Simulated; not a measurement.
# Se2CrK, BLYP: a self-consistent calculation at fixed positions

Program: an electronic-structure code (development build), plane waves with its own PAW datasets. The cell is strained, with displaced atoms. It was generated, and needn't be a real material.

## Input

Lengths are in Å, energies in eV and positions fractional. Keys for the starting density, mixing and convergence are left out.

```yaml
crystal:
  lattice:
    - [-0.004401, 3.87041, -0.011611]
    - [3.394126, -1.939017, -0.002338]
    - [-1.112933, 1.959054, -7.480989]
  atoms:
    - { symbol: Se, position: [0.776364, 0.711473, 0.173746] }
    - { symbol: Se, position: [0.245986, 0.290344, 0.820681] }
    - { symbol: Cr, position: [0.524834, 0.040584, 0.002308] }
    - { symbol: K, position: [0.010959, 0.491693, 0.493694] }
kpoints:
  mp_grid: { grid: [5, 5, 3], shift: [0.0, 0.0, 0.0] }
magnetization:
  spin_polarized: false
scf:
  occupations: { method: fermi_dirac }
  lower_state_search: "off"
hamiltonian:
  pseudopotentials: { kind: paw }
  xc: blyp
basis:
  ecutwfc: 420
```

## Result

- Free energy: -15890.5498 eV per cell, -3972.6374 eV per atom (its zero depends on the PAW datasets)
- Energy extrapolated to zero smearing: -15890.4239 eV per cell
- Valence electrons: 55
- k-points at the start of the run: 38
- Spin: not polarised

Electrons near each atom are the smooth valence density's integral over a sphere (radii in Å: Se 1.40, Cr 1.40, K 1.40). The spheres may overlap, only waves up to 11 Å⁻¹ are summed, and the values aren't ionic charges.

| Atom | Electrons |
|---|---|
| Se 1 | 15.11 |
| Se 2 | 15.07 |
| Cr 3 | 13.15 |
| K 4 | 7.85 |

Long-wave Fourier components of the smooth valence density, as its integral over the cell times exp(-iG·r), in electrons:

| h k l | d, Å | Re | Im |
|---|---|---|---|
| 0 0 1 | 7.478 | 18.4 | -0.26 |
| 0 0 2 | 3.739 | 1.43 | -0.36 |
| 0 1 0 | 3.356 | -1.58 | -2.80 |
| 1 -1 1 | 3.329 | -1.71 | -1.43 |
| 1 0 0 | 3.318 | -2.16 | 1.02 |
| 0 1 -1 | 3.242 | -7.50 | -1.78 |
| 1 0 1 | 3.224 | 6.32 | 0.71 |
| 1 -1 0 | 3.221 | 6.42 | -1.73 |
| 0 1 1 | 2.909 | 30.0 | -1.81 |
| 1 -1 2 | 2.889 | -31.8 | 0.08 |
| 1 0 -1 | 2.872 | -31.8 | 3.39 |
| 0 1 -2 | 2.699 | -8.72 | -1.35 |
| 1 0 2 | 2.699 | 10.9 | 1.14 |
| 1 -1 -1 | 2.688 | 10.4 | -2.92 |

This state isn't known to be the ground state.
